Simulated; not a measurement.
# O6NaClAs4, PBE: a self-consistent calculation at fixed positions

Program: an electronic-structure code (development build), plane waves with its own PAW datasets. The cell is a known structure type with other elements put in, at an estimated volume. It was generated, and needn't be a real material.

## Input

Lengths are in Å, energies in eV and positions fractional. Keys for the starting density, mixing and convergence are left out.

```yaml
crystal:
  lattice:
    - [5.086326, 0.0, 0.0]
    - [-2.543163, 4.404892, 0.0]
    - [0.0, 0.0, 8.599881]
  atoms:
    - { symbol: O, position: [0.5, 0.0, 0.3136] }
    - { symbol: O, position: [0.5, 0.5, 0.3136] }
    - { symbol: O, position: [0.0, 0.5, 0.3136] }
    - { symbol: O, position: [0.0, 0.5, 0.6864] }
    - { symbol: O, position: [0.5, 0.5, 0.6864] }
    - { symbol: O, position: [0.5, 0.0, 0.6864] }
    - { symbol: Na, position: [0.0, 0.0, 0.5] }
    - { symbol: Cl, position: [0.0, 0.0, 0.0] }
    - { symbol: As, position: [0.3333, 0.6667, 0.20533] }
    - { symbol: As, position: [0.6666, 0.3333, 0.20533] }
    - { symbol: As, position: [0.3333, 0.6667, 0.79467] }
    - { symbol: As, position: [0.6667, 0.3334, 0.79467] }
kpoints:
  mp_grid: { grid: [4, 4, 2], shift: [0.0, 0.0, 0.5] }
magnetization:
  spin_polarized: false
scf:
  occupations: { method: fermi_dirac, width: 0.0339 }
  lower_state_search: "off"
hamiltonian:
  pseudopotentials: { kind: paw }
  xc: pbe
basis:
  ecutwfc: 420
```

## Result

- Free energy: -25394.1589 eV per cell, -2116.1799 eV per atom (its zero depends on the PAW datasets)
- Energy extrapolated to zero smearing: -25394.1589 eV per cell
- Valence electrons: 112
- k-points at the start of the run: 10
- Spin: not polarised

Electrons near each atom are the smooth valence density's integral over a sphere (radii in Å: O 0.95, Na 1.40, Cl 1.28, As 1.40). The spheres may overlap, only waves up to 11 Å⁻¹ are summed, and the values aren't ionic charges.

| Atom | Electrons |
|---|---|
| O 1 | 5.89 |
| O 2 | 5.89 |
| O 3 | 5.89 |
| O 4 | 5.89 |
| O 5 | 5.89 |
| O 6 | 5.89 |
| Na 7 | 8.06 |
| Cl 8 | 6.16 |
| As 9 | 15.64 |
| As 10 | 15.64 |
| As 11 | 15.64 |
| As 12 | 15.64 |

Long-wave Fourier components of the smooth valence density, as the integral over the cell of the density times exp(-iG·r), in electrons:

| h k l | d, Å | Re | Im |
|---|---|---|---|
| 0 0 1 | 8.600 | 0.11 | 0.00 |
| 0 1 0 | 4.405 | -21.9 | 0.00 |
| 1 0 0 | 4.405 | -21.9 | 0.00 |
| 1 -1 0 | 4.405 | -21.9 | -0.01 |
| 0 0 2 | 4.300 | -48.9 | 0.00 |
| 0 1 1 | 3.921 | -4.98 | 0.00 |
| 0 1 -1 | 3.921 | -4.97 | 0.01 |
| 1 0 1 | 3.921 | -4.98 | 0.00 |
| 1 0 -1 | 3.921 | -4.97 | -0.01 |
| 1 -1 1 | 3.921 | -4.98 | 0.00 |
| 1 -1 -1 | 3.921 | -4.98 | 0.00 |
| 0 1 2 | 3.077 | 33.5 | -0.01 |
| 0 1 -2 | 3.077 | 33.5 | 0.00 |
| 1 0 2 | 3.077 | 33.5 | 0.01 |

This state isn't known to be the ground state.
